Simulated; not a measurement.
# Rh5I2Be, PBEsol: a self-consistent calculation at fixed positions

Program: an electronic-structure code (development build), plane waves with its own PAW datasets. The cell is a known structure type with other elements put in, at an estimated volume. It was generated, and needn't be a real material.

## Input

Lengths are in Å, energies in eV and positions fractional. Keys for the starting density, mixing and convergence are left out.

```yaml
crystal:
  lattice:
    - [0.0, 3.94559, 0.0]
    - [3.94559, 0.0, 0.0]
    - [1.972795, 1.972795, -9.522679]
  atoms:
    - { symbol: Rh, position: [0.0, 0.0, 0.0] }
    - { symbol: I, position: [0.18277, 0.18277, 0.63446] }
    - { symbol: I, position: [0.81723, 0.81723, 0.36554] }
    - { symbol: Rh, position: [0.58894, 0.08894, 0.82212] }
    - { symbol: Rh, position: [0.08894, 0.58894, 0.82212] }
    - { symbol: Rh, position: [0.41106, 0.91106, 0.17788] }
    - { symbol: Rh, position: [0.91106, 0.41106, 0.17788] }
    - { symbol: Be, position: [0.5, 0.5, 0.0] }
kpoints:
  mp_grid: { grid: [5, 5, 2], shift: [0.5, 0.5, 0.5] }
magnetization:
  spin_polarized: false
scf:
  occupations: { method: fermi_dirac }
  lower_state_search: "off"
hamiltonian:
  pseudopotentials: { kind: paw }
  xc: pbesol
total_charge: -1
basis:
  ecutwfc: 420
```

## Result

- Free energy: -46633.8221 eV per cell, -5829.2278 eV per atom (its zero depends on the PAW datasets)
- Energy extrapolated to zero smearing: -46633.6997 eV per cell
- Valence electrons: 122
- k-points at the start of the run: 15
- Spin: not polarised

Electrons near each atom are the smooth valence density's integral over a sphere (radii in Å: Rh 1.40, I 1.40, Be 1.31). The spheres may overlap, only waves up to 11 Å⁻¹ are summed, and the values aren't ionic charges.

| Atom | Electrons |
|---|---|
| Rh 1 | 16.56 |
| I 2 | 15.27 |
| I 3 | 15.27 |
| Rh 4 | 16.44 |
| Rh 5 | 16.44 |
| Rh 6 | 16.44 |
| Rh 7 | 16.44 |
| Be 8 | 1.88 |

Long-wave Fourier components of the smooth valence density, as its integral over the cell times exp(-iG·r), in electrons:

| h k l | d, Å | Re | Im |
|---|---|---|---|
| 0 0 1 | 9.523 | 25.1 | 0.00 |
| 0 0 2 | 4.761 | -22.5 | 0.00 |
| 0 1 0 | 3.864 | 21.6 | 0.00 |
| 0 1 1 | 3.864 | 21.6 | 0.00 |
| 1 0 0 | 3.864 | 21.6 | 0.00 |
| 1 0 1 | 3.864 | 21.6 | 0.00 |
| 0 1 2 | 3.351 | -9.98 | 0.00 |
| 0 1 -1 | 3.351 | -9.98 | 0.00 |
| 1 0 2 | 3.351 | -9.98 | 0.00 |
| 1 0 -1 | 3.351 | -9.98 | 0.00 |
| 0 0 3 | 3.174 | -14.7 | 0.00 |
| 1 1 1 | 2.790 | -10.8 | 0.00 |
| 1 -1 0 | 2.790 | -10.8 | 0.00 |
| 0 1 3 | 2.740 | 25.4 | 0.00 |

This state isn't known to be the ground state.
